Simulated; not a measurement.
# CuO2V, PBEsol: a self-consistent calculation at fixed positions

Program: an electronic-structure code (development build), plane waves with its own PAW datasets. The cell is a known structure type with other elements put in, at an estimated volume. It was generated, and needn't be a real material.

## Input

Lengths are in Å, energies in eV and positions fractional. Keys for the starting density, mixing and convergence are left out.

```yaml
crystal:
  lattice:
    - [3.01732715, 0.0, 0.0]
    - [-1.50866307, 2.61308213, 0.0]
    - [0.0, -1.74205074, 5.78420734]
  atoms:
    - { symbol: Cu, position: [0.0, 0.0, 0.0], spin: 1, spin_axis: [-0.12802, 0.25782, 0.95767] }
    - { symbol: O, position: [0.10792, 0.21584, 0.32376] }
    - { symbol: O, position: [0.89208, 0.78416, 0.67624] }
    - { symbol: V, position: [0.5, 0.0, 0.5], spin: 2, spin_axis: [0.86549, 0.37697, -0.32988] }
kpoints:
  mp_grid: { grid: [7, 7, 3], shift: [0.0, 0.0, 0.5] }
magnetization:
  noncollinear: true
  spin_orbit: false
scf:
  occupations: { method: fermi_dirac }
hamiltonian:
  pseudopotentials: { kind: paw }
  xc: pbesol
basis:
  ecutwfc: 420
```

## Result

- Free energy: -10596.9600 eV per cell, -2649.2400 eV per atom (its zero depends on the PAW datasets)
- Energy extrapolated to zero smearing: -10596.9098 eV per cell
- Valence electrons: 44
- k-points at the start of the run: 44
- Spin: spinor wavefunctions
- Total spin moment of the cell: about (1.7, 0.8, -0.7) μB

Electrons near each atom are the smooth valence density's integral over a sphere (radii in Å: Cu 1.40, O 0.95, V 1.40). The spheres may overlap, only waves up to 11 Å⁻¹ are summed, and the values aren't ionic charges. The spin moments are the program's own, under a smooth weight round each atom that overlaps its neighbours', so an atom can show some of a neighbour's spin and they needn't add up to the total.

| Atom | Electrons | Spin moment (x, y, z), μB |
|---|---|---|
| Cu 1 | 18.78 | 0.04, 0.02, -0.01 |
| O 2 | 5.73 | 0.20, 0.09, -0.08 |
| O 3 | 5.73 | 0.20, 0.09, -0.08 |
| V 4 | 12.84 | 1.41, 0.62, -0.53 |

Long-wave Fourier components of the smooth valence density, as its integral over the cell times exp(-iG·r), in electrons:

| h k l | d, Å | Re | Im |
|---|---|---|---|
| 0 0 1 | 5.784 | 1.31 | 0.00 |
| 0 0 2 | 2.892 | 17.2 | 0.00 |
| 0 1 -1 | 2.584 | 12.3 | 0.00 |
| 1 0 0 | 2.584 | 12.3 | 0.00 |
| 1 -1 0 | 2.584 | 12.3 | 0.00 |
| 1 0 -1 | 2.502 | 22.0 | 0.00 |
| 1 -1 1 | 2.502 | 22.0 | 0.00 |
| 0 1 0 | 2.502 | 22.0 | 0.00 |
| 1 0 1 | 2.238 | 12.5 | 0.00 |
| 0 1 -2 | 2.238 | 12.5 | 0.00 |
| 1 -1 -1 | 2.238 | 12.5 | 0.00 |
| 1 0 -2 | 2.087 | -0.40 | 0.00 |
| 1 -1 2 | 2.087 | -0.40 | 0.00 |
| 0 1 1 | 2.087 | -0.40 | 0.00 |

This state isn't known to be the ground state.
